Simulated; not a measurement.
# Ni2C2O6, a composed functional +U: a self-consistent calculation at fixed positions

Program: an electronic-structure code (development build), plane waves with its own PAW datasets. The cell matches entry 1548823 of the Crystallography Open Database, at 1.047 times its volume per atom.

## Input

Lengths are in Å, energies in eV and positions fractional. Keys for the starting density, mixing and convergence are left out.

```yaml
crystal:
  lattice:
    - [2.34124743, 1.35171667, 4.98706974]
    - [-2.34124743, 1.35171667, 4.98706974]
    - [0.0, -2.70344349, 4.98706974]
  atoms:
    - { symbol: Ni, position: [0.0, 0.0, 0.0] }
    - { symbol: Ni, position: [0.5, 0.5, 0.5] }
    - { symbol: C, position: [0.25, 0.25, 0.25] }
    - { symbol: C, position: [0.75, 0.75, 0.75] }
    - { symbol: O, position: [0.9701, 0.25, 0.5299] }
    - { symbol: O, position: [0.5299, 0.9701, 0.25] }
    - { symbol: O, position: [0.25, 0.5299, 0.9701] }
    - { symbol: O, position: [0.0299, 0.75, 0.4701] }
    - { symbol: O, position: [0.4701, 0.0299, 0.75] }
    - { symbol: O, position: [0.75, 0.4701, 0.0299] }
kpoints:
  mp_grid: { grid: [5, 5, 5], shift: [0.5, 0.5, 0.5] }
magnetization:
  spin_polarized: false
scf:
  occupations: { method: fermi_dirac }
  lower_state_search: "off"
hamiltonian:
  pseudopotentials: { kind: paw }
  xc: { exchange: r2scan, correlation: pbe }
  hubbard: { projectors: atomic, sites: [{ species: Ni, l: d, u_eff: 4.59 }] }
basis:
  ecutwfc: 500
```

## Result

- Free energy: -15595.3652 eV per cell, -1559.5365 eV per atom (its zero depends on the PAW datasets)
- Energy extrapolated to zero smearing: -15595.2329 eV per cell
- Valence electrons: 80
- k-points at the start of the run: 19
- Spin: not polarised

Electrons near each atom are the smooth valence density's integral over a sphere (radii in Å: Ni 1.38, C 1.06, O 0.95). The spheres may overlap, only waves up to 11 Å⁻¹ are summed, and the values aren't ionic charges.

| Atom | Electrons |
|---|---|
| Ni 1 | 17.45 |
| Ni 2 | 17.45 |
| C 3 | 5.62 |
| C 4 | 5.62 |
| O 5 | 5.94 |
| O 6 | 5.94 |
| O 7 | 5.94 |
| O 8 | 5.94 |
| O 9 | 5.94 |
| O 10 | 5.94 |

Eigenvalues of the Hubbard occupation matrices (for one spin):

- Ni 1 3d: 0.67 0.67 1.00 1.00 1.00
- Ni 2 3d: 0.67 0.67 1.00 1.00 1.00

Long-wave Fourier components of the smooth valence density, as its integral over the cell times exp(-iG·r), in electrons:

| h k l | d, Å | Re | Im |
|---|---|---|---|
| 1 0 1 | 3.565 | 18.2 | 0.00 |
| 0 1 1 | 3.565 | 18.2 | 0.00 |
| 1 1 0 | 3.565 | 18.2 | 0.00 |
| 1 1 2 | 2.749 | 34.7 | 0.00 |
| 1 2 1 | 2.749 | 34.7 | 0.00 |
| 2 1 1 | 2.749 | 34.7 | 0.00 |
| 2 2 2 | 2.494 | -1.78 | 0.00 |
| 0 1 -1 | 2.341 | 16.9 | 0.00 |
| 1 0 -1 | 2.341 | 16.9 | 0.00 |
| 1 -1 0 | 2.341 | 16.9 | 0.00 |
| 0 2 1 | 2.119 | 15.2 | 0.00 |
| 2 0 1 | 2.119 | -15.2 | 0.00 |
| 2 1 0 | 2.119 | 15.2 | 0.00 |
| 0 1 2 | 2.119 | -15.2 | 0.00 |

A later search on this cell and these settings reached a state 52 meV per atom lower, so the state above isn't the ground state.
